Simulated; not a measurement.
# ClCs2I3Bi, r2SCAN: a self-consistent calculation at fixed positions

Program: an electronic-structure code (development build), plane waves with its own PAW datasets. The system is an isolated atom, molecule or cluster in a periodic box.

## Input

Lengths are in Å, energies in eV and positions fractional. Keys for the starting density, mixing and convergence are left out.

```yaml
crystal:
  lattice:
    - [11.41367, 0.0, 0.0]
    - [0.0, 14.586417, 0.0]
    - [0.0, 0.0, 12.009968]
  atoms:
    - { symbol: Cl, position: [0.646156795, 0.401653851, 0.565135024], spin: -2.18 }
    - { symbol: Cs, position: [0.351857989, 0.446048527, 0.69160822], spin: -1.74 }
    - { symbol: I, position: [0.571041564, 0.656568397, 0.636150518], spin: -0.56 }
    - { symbol: Bi, position: [0.643844125, 0.563696404, 0.441336783], spin: -0.26 }
    - { symbol: I, position: [0.410447681, 0.521943157, 0.376739021], spin: -0.56 }
    - { symbol: Cs, position: [0.501277196, 0.272424383, 0.30839178], spin: -1.74 }
    - { symbol: I, position: [0.648142011, 0.727575617, 0.309236969], spin: 0.56 }
kpoints:
  mp_grid: { grid: [1, 1, 1], shift: [0.0, 0.0, 0.0] }
magnetization:
  spin_polarized: true
scf:
  occupations: { method: fermi_dirac }
  lower_state_search: "off"
hamiltonian:
  pseudopotentials: { kind: paw }
  xc: r2scan
basis:
  ecutwfc: 500
```

## Result

- Free energy: -47455.5464 eV per cell, -6779.3638 eV per atom (its zero depends on the PAW datasets)
- Valence electrons: 91
- Spin: collinear
- Total spin moment of the cell: about -1.0 μB

Electrons near each atom are the smooth valence density's integral over a sphere (radii in Å: Cl 1.28, Cs 1.40, I 1.40, Bi 1.40). The spheres may overlap, only waves up to 11 Å⁻¹ are summed, and the values aren't ionic charges. The spin moments are the program's own, from other spheres that don't overlap.

| Atom | Electrons | Spin moment, μB |
|---|---|---|
| Cl 1 | 6.19 | 0.00 |
| Cs 2 | 6.66 | 0.00 |
| I 3 | 15.11 | -0.04 |
| Bi 4 | 12.74 | -0.18 |
| I 5 | 15.13 | -0.04 |
| Cs 6 | 6.66 | -0.02 |
| I 7 | 15.11 | 0.00 |

Long-wave Fourier components of the smooth valence density, as its integral over the cell times exp(-iG·r), in electrons:

| h k l | d, Å | Re | Im |
|---|---|---|---|
| 0 1 0 | 14.586 | -56.1 | 23.7 |
| 0 0 1 | 12.010 | -54.1 | -16.9 |
| 1 0 0 | 11.414 | -64.1 | 22.0 |
| 0 1 1 | 9.272 | 43.2 | -10.6 |
| 0 1 -1 | 9.272 | 32.6 | -17.2 |
| 1 1 0 | 8.989 | 18.9 | -21.3 |
| 1 -1 0 | 8.989 | 59.6 | 9.69 |
| 1 0 1 | 8.274 | 45.9 | -4.20 |
| 1 0 -1 | 8.274 | 30.3 | -27.1 |
| 0 2 0 | 7.293 | 3.94 | -19.5 |
| 1 1 1 | 7.196 | -15.2 | 22.2 |
| 1 1 -1 | 7.196 | -20.0 | 13.6 |
| 1 -1 1 | 7.196 | -37.0 | -12.6 |
| 1 -1 -1 | 7.196 | -33.5 | 8.29 |

This state isn't known to be the ground state.
